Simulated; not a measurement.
# La4Co4O6Se4, PBE +U: a self-consistent calculation at fixed positions

Program: an electronic-structure code (development build), plane waves with its own PAW datasets. The cell matches entry 4103720 of the Crystallography Open Database, at 0.971 times its volume per atom.

## Input

Lengths are in Å, energies in eV and positions fractional. Keys for the starting density, mixing and convergence are left out.

```yaml
crystal:
  lattice:
    - [0.0, 0.0, 18.20398101]
    - [-4.02112883, 4.02112883, 0.0]
    - [2.01056441, 2.01056441, -9.10199051]
  atoms:
    - { symbol: La, position: [0.18344, 0.5, 0.0] }
    - { symbol: La, position: [0.68344, 0.0, 0.0] }
    - { symbol: La, position: [0.31656, 0.0, 0.0] }
    - { symbol: La, position: [0.81656, 0.5, 0.0] }
    - { symbol: Co, position: [0.25, 0.75, 0.5], spin: 3.0 }
    - { symbol: Co, position: [0.75, 0.25, 0.5], spin: -3.0 }
    - { symbol: Co, position: [0.25, 0.25, 0.5], spin: 3.0 }
    - { symbol: Co, position: [0.75, 0.75, 0.5], spin: -3.0 }
    - { symbol: O, position: [0.0, 0.25, 0.5] }
    - { symbol: O, position: [0.5, 0.75, 0.5] }
    - { symbol: O, position: [0.0, 0.75, 0.5] }
    - { symbol: O, position: [0.5, 0.25, 0.5] }
    - { symbol: O, position: [0.0, 0.5, 0.0] }
    - { symbol: O, position: [0.5, 0.0, 0.0] }
    - { symbol: Se, position: [0.09516, 0.0, 0.0] }
    - { symbol: Se, position: [0.59516, 0.5, 0.0] }
    - { symbol: Se, position: [0.40484, 0.5, 0.0] }
    - { symbol: Se, position: [0.90484, 0.0, 0.0] }
kpoints:
  mp_grid: { grid: [4, 3, 6], shift: [0.5, 0.5, 0.5] }
magnetization:
  spin_polarized: true
scf:
  occupations: { method: fermi_dirac, width: 0.0302 }
hamiltonian:
  pseudopotentials: { kind: paw }
  xc: pbe
  hubbard:
    projectors: all-electron-ortho-atomic
    sites: [{ species: Co, l: d, u_eff: 4.89 }]
basis:
  ecutwfc: 420
```

## Result

- Free energy: -70798.8306 eV per cell, -3933.2684 eV per atom (its zero depends on the PAW datasets)
- Energy extrapolated to zero smearing: -70798.8306 eV per cell
- Valence electrons: 212
- k-points at the start of the run: 36 (the crystal's symmetry wasn't imposed)
- Spin: collinear

Electrons near each atom are the smooth valence density's integral over a sphere (radii in Å: La 1.40, Co 1.39, O 0.95, Se 1.40). The spheres may overlap, only waves up to 11 Å⁻¹ are summed, and the values aren't ionic charges. The spin moments are the program's own, from other spheres that don't overlap.

| Atom | Electrons | Spin moment, μB |
|---|---|---|
| La 1 | 8.32 | 0.00 |
| La 2 | 8.32 | 0.00 |
| La 3 | 8.32 | 0.00 |
| La 4 | 8.32 | 0.00 |
| Co 5 | 16.38 | 2.43 |
| Co 6 | 16.38 | -2.43 |
| Co 7 | 16.38 | 2.43 |
| Co 8 | 16.38 | -2.43 |
| O 9 | 5.74 | 0.00 |
| O 10 | 5.74 | 0.00 |
| O 11 | 5.74 | 0.00 |
| O 12 | 5.74 | 0.00 |
| O 13 | 5.74 | 0.00 |
| O 14 | 5.74 | 0.00 |
| Se 15 | 15.20 | 0.00 |
| Se 16 | 15.20 | 0.00 |
| Se 17 | 15.20 | 0.00 |
| Se 18 | 15.20 | 0.00 |

Long-wave Fourier components of the smooth valence density, as its integral over the cell times exp(-iG·r), in electrons:

| h k l | d, Å | Re | Im |
|---|---|---|---|
| 2 0 -1 | 9.102 | 49.9 | 0.00 |
| 4 0 -2 | 4.551 | 48.8 | 0.00 |
| 1 1 -1 | 3.926 | 22.2 | 0.00 |
| 1 -1 -1 | 3.926 | 22.2 | 0.00 |
| 1 1 0 | 3.926 | 22.2 | 0.00 |
| 1 -1 0 | 3.926 | 22.2 | 0.00 |
| 3 1 -2 | 3.352 | -1.61 | 0.00 |
| 3 -1 -2 | 3.352 | -1.61 | 0.00 |
| 3 1 -1 | 3.352 | -1.61 | 0.00 |
| 3 -1 -1 | 3.352 | -1.61 | 0.00 |
| 6 0 -3 | 3.034 | 14.4 | 0.00 |
| 0 2 0 | 2.843 | -0.45 | 0.00 |
| 0 0 1 | 2.843 | -0.47 | 0.00 |
| 2 2 -1 | 2.714 | -15.9 | 0.00 |

This state isn't known to be the ground state.
